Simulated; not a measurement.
# Ba2Co2S4, r2SCAN: a self-consistent calculation at fixed positions

Program: an electronic-structure code (development build), plane waves with its own PAW datasets. The cell matches entry 2020225 of the Crystallography Open Database, at 1.028 times its volume per atom.

## Input

Lengths are in Å, energies in eV and positions fractional. Keys for the starting density, mixing and convergence are left out.

```yaml
crystal:
  lattice:
    - [4.61246453, 0.0, 0.0]
    - [0.0, 9.02004278, 0.0]
    - [-4.57750265, 0.0, 4.61600714]
  atoms:
    - { symbol: Ba, position: [0.0, 0.1976, 0.25] }
    - { symbol: Ba, position: [0.0, 0.8024, 0.75] }
    - { symbol: Co, position: [0.0, 0.5938, 0.25], spin: 3.0 }
    - { symbol: Co, position: [0.0, 0.4062, 0.75], spin: -3.0 }
    - { symbol: S, position: [0.0, 0.849, 0.25] }
    - { symbol: S, position: [0.0, 0.151, 0.75] }
    - { symbol: S, position: [0.5, 0.5, 0.25] }
    - { symbol: S, position: [0.5, 0.5, 0.75] }
kpoints:
  mp_grid: { grid: [6, 2, 4], shift: [0.5, 0.5, 0.5] }
magnetization:
  spin_polarized: true
scf:
  occupations: { method: methfessel_paxton, width: 0.0245 }
hamiltonian:
  pseudopotentials: { kind: paw }
  xc: r2scan
basis:
  ecutwfc: 500
```

## Result

- Free energy: -25826.3393 eV per cell, -3228.2924 eV per atom (its zero depends on the PAW datasets)
- Energy extrapolated to zero smearing: -25826.3394 eV per cell
- Valence electrons: 78
- k-points at the start of the run: 12
- Spin: collinear
- Total spin moment of the cell: about 0.0 μB

Electrons near each atom are the smooth valence density's integral over a sphere (radii in Å: Ba 1.40, Co 1.39, S 1.32). The spheres may overlap, only waves up to 11 Å⁻¹ are summed, and the values aren't ionic charges. The spin moments are the program's own, from other spheres that don't overlap.

| Atom | Electrons | Spin moment, μB |
|---|---|---|
| Ba 1 | 7.32 | 0.01 |
| Ba 2 | 7.32 | -0.01 |
| Co 3 | 16.36 | 2.30 |
| Co 4 | 16.36 | -2.30 |
| S 5 | 5.38 | 0.06 |
| S 6 | 5.38 | -0.06 |
| S 7 | 5.44 | 0.00 |
| S 8 | 5.44 | 0.00 |

Long-wave Fourier components of the smooth valence density, as the integral over the cell of the density times exp(-iG·r), in electrons:

| h k l | d, Å | Re | Im |
|---|---|---|---|
| 0 1 0 | 9.020 | -26.1 | 0.00 |
| 0 2 0 | 4.510 | 7.59 | 0.00 |
| 0 1 1 | 4.109 | 12.3 | 0.00 |
| 0 1 -1 | 4.109 | -12.3 | 0.00 |
| 1 1 -1 | 4.107 | -12.3 | 0.00 |
| 1 -1 -1 | 4.107 | 12.3 | 0.00 |
| 1 0 0 | 3.275 | 33.9 | 0.00 |
| 1 0 -2 | 3.250 | -33.8 | 0.00 |
| 0 2 1 | 3.226 | -22.9 | 0.00 |
| 0 2 -1 | 3.226 | 22.9 | 0.00 |
| 1 2 -1 | 3.225 | 22.9 | 0.00 |
| 1 -2 -1 | 3.225 | -22.9 | 0.00 |
| 1 1 0 | 3.079 | -9.87 | 0.00 |
| 1 -1 0 | 3.079 | -9.87 | 0.00 |

This state isn't known to be the ground state.
